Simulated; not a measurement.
# Nb4Cl4Pt4, r2SCAN: a self-consistent calculation at fixed positions

Program: an electronic-structure code (development build), plane waves with its own PAW datasets. The cell is a known structure type with other elements put in, then strained and with its atoms displaced. It was generated, and needn't be a real material.

## Input

Lengths are in Å, energies in eV and positions fractional. Keys for the starting density, mixing and convergence are left out.

```yaml
crystal:
  lattice:
    - [7.058789, -0.002217, -0.020231]
    - [-0.001367, 4.358109, 0.008296]
    - [-0.021388, 0.014227, 7.455032]
  atoms:
    - { symbol: Nb, position: [0.005868, 0.30529, 0.681243] }
    - { symbol: Nb, position: [0.484526, 0.773068, 0.144665] }
    - { symbol: Nb, position: [0.538919, 0.252804, 0.786031] }
    - { symbol: Nb, position: [0.994085, 0.76648, 0.306283] }
    - { symbol: Cl, position: [0.172264, 0.268033, 0.092474] }
    - { symbol: Cl, position: [0.344689, 0.769032, 0.576376] }
    - { symbol: Cl, position: [0.631362, 0.207784, 0.445465] }
    - { symbol: Cl, position: [0.857846, 0.837736, 0.91777] }
    - { symbol: Pt, position: [0.319971, 0.311336, 0.391955] }
    - { symbol: Pt, position: [0.185731, 0.792854, 0.910769] }
    - { symbol: Pt, position: [0.81025, 0.265145, 0.106989] }
    - { symbol: Pt, position: [0.680156, 0.776051, 0.62268] }
kpoints:
  mp_grid: { grid: [3, 4, 3], shift: [0.0, 0.0, 0.0] }
magnetization:
  spin_polarized: false
scf:
  occupations: { method: fermi_dirac }
  lower_state_search: "off"
hamiltonian:
  pseudopotentials: { kind: paw }
  xc: r2scan
basis:
  ecutwfc: 500
```

## Result

- Free energy: -72726.0305 eV per cell, -6060.5025 eV per atom (its zero depends on the PAW datasets)
- Energy extrapolated to zero smearing: -72725.8144 eV per cell
- Valence electrons: 152
- k-points at the start of the run: 19
- Spin: not polarised

Electrons near each atom are the smooth valence density's integral over a sphere (radii in Å: Nb 1.40, Cl 1.28, Pt 1.40). The spheres may overlap, only waves up to 11 Å⁻¹ are summed, and the values aren't ionic charges.

| Atom | Electrons |
|---|---|
| Nb 1 | 10.86 |
| Nb 2 | 10.90 |
| Nb 3 | 11.04 |
| Nb 4 | 10.87 |
| Cl 5 | 6.35 |
| Cl 6 | 6.37 |
| Cl 7 | 6.50 |
| Cl 8 | 6.46 |
| Pt 9 | 17.11 |
| Pt 10 | 17.08 |
| Pt 11 | 16.99 |
| Pt 12 | 17.20 |

Long-wave Fourier components of the smooth valence density, as its integral over the cell times exp(-iG·r), in electrons:

| h k l | d, Å | Re | Im |
|---|---|---|---|
| 0 0 1 | 7.455 | 2.29 | 1.86 |
| 1 0 0 | 7.059 | -1.93 | 0.65 |
| 1 0 -1 | 5.140 | 19.6 | 2.53 |
| 1 0 1 | 5.111 | 8.19 | -2.67 |
| 0 1 0 | 4.358 | 2.17 | 0.23 |
| 0 1 1 | 3.769 | -3.75 | 8.00 |
| 0 1 -1 | 3.756 | 15.5 | 0.01 |
| 0 0 2 | 3.727 | 0.56 | -7.54 |
| 1 -1 0 | 3.709 | -4.13 | 3.60 |
| 1 1 0 | 3.707 | 2.45 | 5.30 |
| 2 0 0 | 3.529 | -8.43 | -2.29 |
| 1 -1 -1 | 3.329 | -22.0 | -2.02 |
| 1 1 1 | 3.320 | 28.9 | -10.9 |
| 1 1 -1 | 3.319 | 21.6 | -6.75 |

This state isn't known to be the ground state.
